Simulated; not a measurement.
# YB2Ir3, a composed functional: a self-consistent calculation at fixed positions

Program: an electronic-structure code (development build), plane waves with its own PAW datasets. The cell is a known structure type with other elements put in, then strained and with its atoms displaced. It was generated, and needn't be a real material.

## Input

Lengths are in Å, energies in eV and positions fractional. Keys for the starting density, mixing and convergence are left out.

```yaml
crystal:
  lattice:
    - [5.460775, 0.003829, -0.009468]
    - [-2.727072, 4.729715, -0.017668]
    - [-0.005231, -0.014291, 3.004824]
  atoms:
    - { symbol: "Y", position: [0.045123, 0.039943, 0.980069] }
    - { symbol: B, position: [0.348906, 0.693187, 0.066591] }
    - { symbol: B, position: [0.671066, 0.36781, 0.035225] }
    - { symbol: Ir, position: [0.516525, 0.02299, 0.543819] }
    - { symbol: Ir, position: [0.479667, 0.490003, 0.435415] }
    - { symbol: Ir, position: [0.970593, 0.460767, 0.567265] }
kpoints:
  mp_grid: { grid: [4, 4, 6], shift: [0.0, 0.0, 0.0] }
magnetization:
  spin_polarized: false
scf:
  occupations: { method: tetrahedron }
  lower_state_search: "off"
hamiltonian:
  pseudopotentials: { kind: paw }
  xc:
    exchange: { pbe: { weight: 1.0, kappa: 0.964, mu: 0.1457 } }
    correlation: { pbe: { weight: 1.0, beta: 0.0336 } }
basis:
  ecutwfc: 420
```

## Result

- Free energy: -39673.1675 eV per cell, -6612.1946 eV per atom (its zero depends on the PAW datasets)
- Valence electrons: 68
- k-points at the start of the run: 52
- Spin: not polarised

Electrons near each atom are the smooth valence density's integral over a sphere (radii in Å: Y 1.40, B 1.15, Ir 1.40). The spheres may overlap, only waves up to 11 Å⁻¹ are summed, and the values aren't ionic charges.

| Atom | Electrons |
|---|---|
| Y 1 | 9.12 |
| B 2 | 3.32 |
| B 3 | 3.69 |
| Ir 4 | 16.51 |
| Ir 5 | 16.67 |
| Ir 6 | 16.51 |

Long-wave Fourier components of the smooth valence density, as its integral over the cell times exp(-iG·r), in electrons:

| h k l | d, Å | Re | Im |
|---|---|---|---|
| 1 0 0 | 4.732 | -8.36 | 0.10 |
| 0 1 0 | 4.731 | -7.87 | -7.67 |
| 1 -1 0 | 4.727 | -7.62 | 0.66 |
| 0 0 1 | 3.005 | -20.0 | 2.61 |
| 1 1 0 | 2.733 | -1.93 | -2.94 |
| 2 -1 0 | 2.730 | -2.25 | -4.74 |
| 1 -2 0 | 2.730 | -2.71 | -2.59 |
| 0 1 -1 | 2.547 | 8.75 | -0.55 |
| 1 0 -1 | 2.546 | 12.3 | -7.62 |
| 1 -1 1 | 2.538 | 11.5 | -9.07 |
| 1 -1 -1 | 2.534 | 11.0 | 7.14 |
| 1 0 1 | 2.528 | 9.67 | 3.03 |
| 0 1 1 | 2.526 | 11.3 | 5.61 |
| 2 0 0 | 2.366 | 23.9 | 1.17 |

This state isn't known to be the ground state.
